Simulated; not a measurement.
# O12Sn, PBE: a self-consistent calculation at fixed positions

Program: an electronic-structure code (development build), plane waves with its own PAW datasets. The system is an isolated atom, molecule or cluster in a periodic box.

## Input

Lengths are in Å, energies in eV and positions fractional. Keys for the starting density, mixing and convergence are left out.

```yaml
crystal:
  lattice:
    - [15.671747, 0.0, 0.0]
    - [0.0, 16.024997, 0.0]
    - [0.0, 0.0, 15.310677]
  atoms:
    - { symbol: O, position: [0.34304885, 0.510344639, 0.55484775] }
    - { symbol: O, position: [0.396403533, 0.581438624, 0.411952218] }
    - { symbol: O, position: [0.461524167, 0.593804164, 0.635318819] }
    - { symbol: O, position: [0.513569083, 0.664513219, 0.488760717] }
    - { symbol: O, position: [0.384637353, 0.422658725, 0.420572933] }
    - { symbol: O, position: [0.453033772, 0.434067704, 0.64886108] }
    - { symbol: O, position: [0.488369271, 0.335486781, 0.52336068] }
    - { symbol: O, position: [0.55522266, 0.557446355, 0.35113892] }
    - { symbol: O, position: [0.534754335, 0.399808952, 0.368799971] }
    - { symbol: Sn, position: [0.509244453, 0.503022439, 0.502714856] }
    - { symbol: O, position: [0.623695506, 0.583678257, 0.578926335] }
    - { symbol: O, position: [0.612413758, 0.413237102, 0.598604567] }
    - { symbol: O, position: [0.65695115, 0.483329784, 0.450516917] }
kpoints:
  mp_grid: { grid: [1, 1, 1], shift: [0.0, 0.0, 0.0] }
magnetization:
  spin_polarized: false
scf:
  occupations: { method: methfessel_paxton, width: 0.0139 }
  lower_state_search: "off"
hamiltonian:
  pseudopotentials: { kind: paw }
  xc: pbe
basis:
  ecutwfc: 420
```

## Result

- Free energy: -12769.7626 eV per cell, -982.2894 eV per atom (its zero depends on the PAW datasets)
- Energy extrapolated to zero smearing: -12769.7610 eV per cell
- Valence electrons: 86
- k-points at the start of the run: 1
- Spin: not polarised

Electrons near each atom are the smooth valence density's integral over a sphere (radii in Å: O 0.95, Sn 1.40). The spheres may overlap, only waves up to 11 Å⁻¹ are summed, and the values aren't ionic charges.

| Atom | Electrons |
|---|---|
| O 1 | 5.04 |
| O 2 | 5.06 |
| O 3 | 5.06 |
| O 4 | 5.06 |
| O 5 | 5.05 |
| O 6 | 5.05 |
| O 7 | 5.04 |
| O 8 | 5.06 |
| O 9 | 5.04 |
| Sn 10 | 11.58 |
| O 11 | 5.08 |
| O 12 | 5.06 |
| O 13 | 5.08 |

Long-wave Fourier components of the smooth valence density, as its integral over the cell times exp(-iG·r), in electrons:

| h k l | d, Å | Re | Im |
|---|---|---|---|
| 0 1 0 | 16.025 | -72.7 | -0.42 |
| 1 0 0 | 15.672 | -72.4 | 1.50 |
| 0 0 1 | 15.311 | -71.6 | 1.28 |
| 1 1 0 | 11.204 | 60.3 | -0.85 |
| 1 -1 0 | 11.204 | 60.4 | -1.60 |
| 0 1 1 | 11.070 | 60.1 | -0.74 |
| 0 1 -1 | 11.070 | 60.3 | 1.01 |
| 1 0 1 | 10.952 | 60.2 | -2.24 |
| 1 0 -1 | 10.952 | 59.6 | -0.34 |
| 1 1 1 | 9.042 | -50.1 | 1.66 |
| 1 1 -1 | 9.042 | -48.7 | 0.23 |
| 1 -1 1 | 9.042 | -50.4 | 1.69 |
| 1 -1 -1 | 9.042 | -49.0 | 0.64 |
| 0 2 0 | 8.012 | 41.9 | 0.49 |

This state isn't known to be the ground state.
